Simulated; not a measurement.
# Co5GdOsF6K, PBE: a self-consistent calculation at fixed positions

Program: an electronic-structure code (development build), plane waves with its own PAW datasets. The cell is a stack of two films. It was generated, and needn't be a real material.

## Input

Lengths are in Å, energies in eV and positions fractional. Keys for the starting density, mixing and convergence are left out.

```yaml
crystal:
  lattice:
    - [4.481196, -0.121119, 0.046538]
    - [-0.444981, 5.228238, -0.000534]
    - [0.105666, 0.005551, 10.502253]
  atoms:
    - { symbol: Co, position: [0.976752, 0.012251, 0.300397] }
    - { symbol: Co, position: [0.983336, 0.266026, 0.136647] }
    - { symbol: Co, position: [0.951572, 0.743652, 0.104808] }
    - { symbol: Co, position: [0.500479, 0.995886, 0.202321] }
    - { symbol: Co, position: [0.485632, 0.517778, 0.054824] }
    - { symbol: Gd, position: [0.494437, 0.475353, 0.304422] }
    - { symbol: Os, position: [0.587477, 0.685242, 0.629922] }
    - { symbol: F, position: [0.727595, 0.392271, 0.527554] }
    - { symbol: F, position: [0.446586, 0.831723, 0.469008] }
    - { symbol: F, position: [0.324895, 0.473381, 0.682358] }
    - { symbol: F, position: [0.476792, 0.920261, 0.746238] }
    - { symbol: F, position: [0.748309, 0.52673, 0.785991] }
    - { symbol: F, position: [0.890877, 0.908435, 0.577248] }
    - { symbol: K, position: [0.030239, 0.083988, 0.901526] }
kpoints:
  mp_grid: { grid: [4, 4, 2], shift: [0.5, 0.5, 0.0] }
magnetization:
  spin_polarized: false
scf:
  occupations: { method: fermi_dirac }
  lower_state_search: "off"
hamiltonian:
  pseudopotentials: { kind: paw }
  xc: pbe
basis:
  ecutwfc: 420
```

## Result

- Free energy: -52718.6889 eV per cell, -3765.6206 eV per atom (its zero depends on the PAW datasets)
- Energy extrapolated to zero smearing: -52717.8653 eV per cell
- Valence electrons: 170
- k-points at the start of the run: 16
- Spin: not polarised

Electrons near each atom are the smooth valence density's integral over a sphere (radii in Å: Co 1.39, Gd 1.40, Os 1.40, F 0.96, K 1.40). The spheres may overlap, only waves up to 11 Å⁻¹ are summed, and the values aren't ionic charges.

| Atom | Electrons |
|---|---|
| Co 1 | 16.48 |
| Co 2 | 16.64 |
| Co 3 | 16.40 |
| Co 4 | 16.44 |
| Co 5 | 16.27 |
| Gd 6 | 15.85 |
| Os 7 | 16.71 |
| F 8 | 6.69 |
| F 9 | 6.69 |
| F 10 | 6.99 |
| F 11 | 6.77 |
| F 12 | 6.68 |
| F 13 | 6.80 |
| K 14 | 7.89 |

Long-wave Fourier components of the smooth valence density, as its integral over the cell times exp(-iG·r), in electrons:

| h k l | d, Å | Re | Im |
|---|---|---|---|
| 0 0 1 | 10.501 | 8.99 | -36.9 |
| 0 0 2 | 5.250 | -22.3 | -43.6 |
| 0 1 0 | 5.214 | -3.66 | 15.0 |
| 0 1 1 | 4.674 | -18.2 | -23.6 |
| 0 1 -1 | 4.667 | 8.59 | 4.64 |
| 1 0 0 | 4.454 | -14.5 | 19.3 |
| 1 0 1 | 4.131 | 15.7 | -16.7 |
| 1 0 -1 | 4.071 | 19.8 | 4.46 |
| 0 1 2 | 3.703 | -2.95 | 19.6 |
| 0 1 -2 | 3.696 | -30.0 | -5.35 |
| 1 -1 0 | 3.591 | 36.8 | 13.1 |
| 0 0 3 | 3.500 | -1.83 | -3.23 |
| 1 0 2 | 3.431 | 15.9 | 3.83 |
| 1 -1 1 | 3.413 | 1.69 | -8.89 |

This state isn't known to be the ground state.
